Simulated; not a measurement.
# Cs3SSeO8H, PBE: a self-consistent calculation at fixed positions

Program: an electronic-structure code (development build), plane waves with its own PAW datasets. The cell is a crystal's, with a point defect. It was generated, and needn't be a real material.

## Input

Lengths are in Å, energies in eV and positions fractional. Keys for the starting density, mixing and convergence are left out.

```yaml
crystal:
  lattice:
    - [5.360276, 3.150883, -0.001264]
    - [5.336653, -3.110575, -0.026222]
    - [3.188397, -0.018589, -7.624097]
  atoms:
    - { symbol: Cs, position: [0.018621, 0.995928, 0.996191] }
    - { symbol: Cs, position: [0.200646, 0.196974, 0.388536] }
    - { symbol: Cs, position: [0.815488, 0.804763, 0.609305] }
    - { symbol: S, position: [0.435401, 0.428389, 0.757382] }
    - { symbol: Se, position: [0.582095, 0.572898, 0.236051] }
    - { symbol: O, position: [0.693484, 0.294313, 0.291222] }
    - { symbol: O, position: [0.724458, 0.299007, 0.694999] }
    - { symbol: O, position: [0.29611, 0.727386, 0.693637] }
    - { symbol: O, position: [0.264979, 0.70176, 0.312992] }
    - { symbol: O, position: [0.396552, 0.384584, 0.978941] }
    - { symbol: O, position: [0.610067, 0.619406, 0.026619] }
    - { symbol: O, position: [0.300074, 0.284579, 0.732776] }
    - { symbol: O, position: [0.720995, 0.698951, 0.272186] }
    - { symbol: H, position: [0.511283, 0.496244, 0.993668] }
kpoints:
  mp_grid: { grid: [4, 4, 3], shift: [0.0, 0.5, 0.5] }
magnetization:
  spin_polarized: false
scf:
  occupations: { method: fermi_dirac }
  lower_state_search: "off"
hamiltonian:
  pseudopotentials: { kind: paw }
  xc: pbe
basis:
  ecutwfc: 420
```

## Result

- Free energy: -27937.3216 eV per cell, -1995.5230 eV per atom (its zero depends on the PAW datasets)
- Energy extrapolated to zero smearing: -27937.3216 eV per cell
- Valence electrons: 98
- k-points at the start of the run: 24
- Spin: not polarised

Electrons near each atom are the smooth valence density's integral over a sphere (radii in Å: Cs 1.40, S 1.32, Se 1.40, O 0.95, H 0.66). The spheres may overlap, only waves up to 11 Å⁻¹ are summed, and the values aren't ionic charges.

| Atom | Electrons |
|---|---|
| Cs 1 | 6.71 |
| Cs 2 | 6.71 |
| Cs 3 | 6.71 |
| S 4 | 8.05 |
| Se 5 | 19.52 |
| O 6 | 6.10 |
| O 7 | 5.80 |
| O 8 | 5.75 |
| O 9 | 5.73 |
| O 10 | 5.72 |
| O 11 | 5.90 |
| O 12 | 5.74 |
| O 13 | 5.90 |
| H 14 | 0.69 |

Long-wave Fourier components of the smooth valence density, as its integral over the cell times exp(-iG·r), in electrons:

| h k l | d, Å | Re | Im |
|---|---|---|---|
| 0 0 1 | 7.616 | 0.74 | -9.76 |
| 1 0 0 | 5.309 | -22.4 | 4.30 |
| 0 1 0 | 5.261 | -23.3 | 4.47 |
| 1 1 1 | 5.149 | -12.9 | -6.16 |
| 1 1 0 | 4.929 | 21.6 | -7.91 |
| 0 1 1 | 4.840 | 6.92 | 9.32 |
| 1 0 1 | 4.839 | 6.59 | 8.39 |
| 1 0 -1 | 3.993 | -18.1 | -6.57 |
| 0 1 -1 | 3.951 | -16.4 | -9.58 |
| 1 1 2 | 3.814 | -10.2 | 5.32 |
| 0 0 2 | 3.808 | -24.0 | -1.84 |
| 1 1 -1 | 3.556 | 24.7 | 2.90 |
| 0 1 2 | 3.456 | 22.8 | -1.28 |
| 1 0 2 | 3.442 | 23.3 | -3.70 |

This state isn't known to be the ground state.
